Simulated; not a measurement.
# Rb2F6Bi, PBE: a self-consistent calculation at fixed positions

Program: an electronic-structure code (development build), plane waves with its own PAW datasets. The cell is a known structure type with other elements put in, at an estimated volume. It was generated, and needn't be a real material.

## Input

Lengths are in Å, energies in eV and positions fractional. Keys for the starting density, mixing and convergence are left out.

```yaml
crystal:
  lattice:
    - [5.998218, 0.0, 0.0]
    - [-2.999109, 5.194611, 0.0]
    - [0.0, 0.0, 4.936678]
  atoms:
    - { symbol: Rb, position: [0.3333, 0.6667, 0.695] }
    - { symbol: Rb, position: [0.6667, 0.3333, 0.305] }
    - { symbol: F, position: [0.144, 0.856, 0.213] }
    - { symbol: F, position: [0.144, 0.288, 0.213] }
    - { symbol: F, position: [0.712, 0.856, 0.213] }
    - { symbol: F, position: [0.856, 0.144, 0.787] }
    - { symbol: F, position: [0.288, 0.144, 0.787] }
    - { symbol: F, position: [0.856, 0.712, 0.787] }
    - { symbol: Bi, position: [0.0, 0.0, 0.0] }
kpoints:
  mp_grid: { grid: [4, 4, 4], shift: [0.0, 0.0, 0.5] }
magnetization:
  spin_polarized: false
scf:
  occupations: { method: fermi_dirac }
  lower_state_search: "off"
hamiltonian:
  pseudopotentials: { kind: paw }
  xc: pbe
basis:
  ecutwfc: 420
```

## Result

- Free energy: -23779.0171 eV per cell, -2642.1130 eV per atom (its zero depends on the PAW datasets)
- Energy extrapolated to zero smearing: -23778.9769 eV per cell
- Valence electrons: 75
- k-points at the start of the run: 20
- Spin: not polarised

Electrons near each atom are the smooth valence density's integral over a sphere (radii in Å: Rb 1.40, F 0.96, Bi 1.40). The spheres may overlap, only waves up to 11 Å⁻¹ are summed, and the values aren't ionic charges.

| Atom | Electrons |
|---|---|
| Rb 1 | 7.46 |
| Rb 2 | 7.46 |
| F 3 | 6.86 |
| F 4 | 6.86 |
| F 5 | 6.86 |
| F 6 | 6.86 |
| F 7 | 6.86 |
| F 8 | 6.86 |
| Bi 9 | 15.22 |

Long-wave Fourier components of the smooth valence density, as its integral over the cell times exp(-iG·r), in electrons:

| h k l | d, Å | Re | Im |
|---|---|---|---|
| 0 1 0 | 5.195 | 17.9 | 0.00 |
| 1 0 0 | 5.195 | 17.9 | 0.00 |
| 1 -1 0 | 5.195 | 17.9 | 0.00 |
| 0 0 1 | 4.937 | 15.8 | 0.00 |
| 0 1 1 | 3.579 | 12.3 | 0.00 |
| 0 1 -1 | 3.579 | 14.8 | 0.00 |
| 1 0 1 | 3.579 | 14.8 | 0.00 |
| 1 0 -1 | 3.579 | 12.3 | 0.00 |
| 1 -1 1 | 3.579 | 12.3 | 0.00 |
| 1 -1 -1 | 3.579 | 14.8 | 0.00 |
| 1 1 0 | 2.999 | 7.12 | 0.00 |
| 1 -2 0 | 2.999 | 7.12 | 0.00 |
| 2 -1 0 | 2.999 | 7.12 | 0.00 |
| 0 2 0 | 2.597 | -10.5 | 0.00 |

This state isn't known to be the ground state.
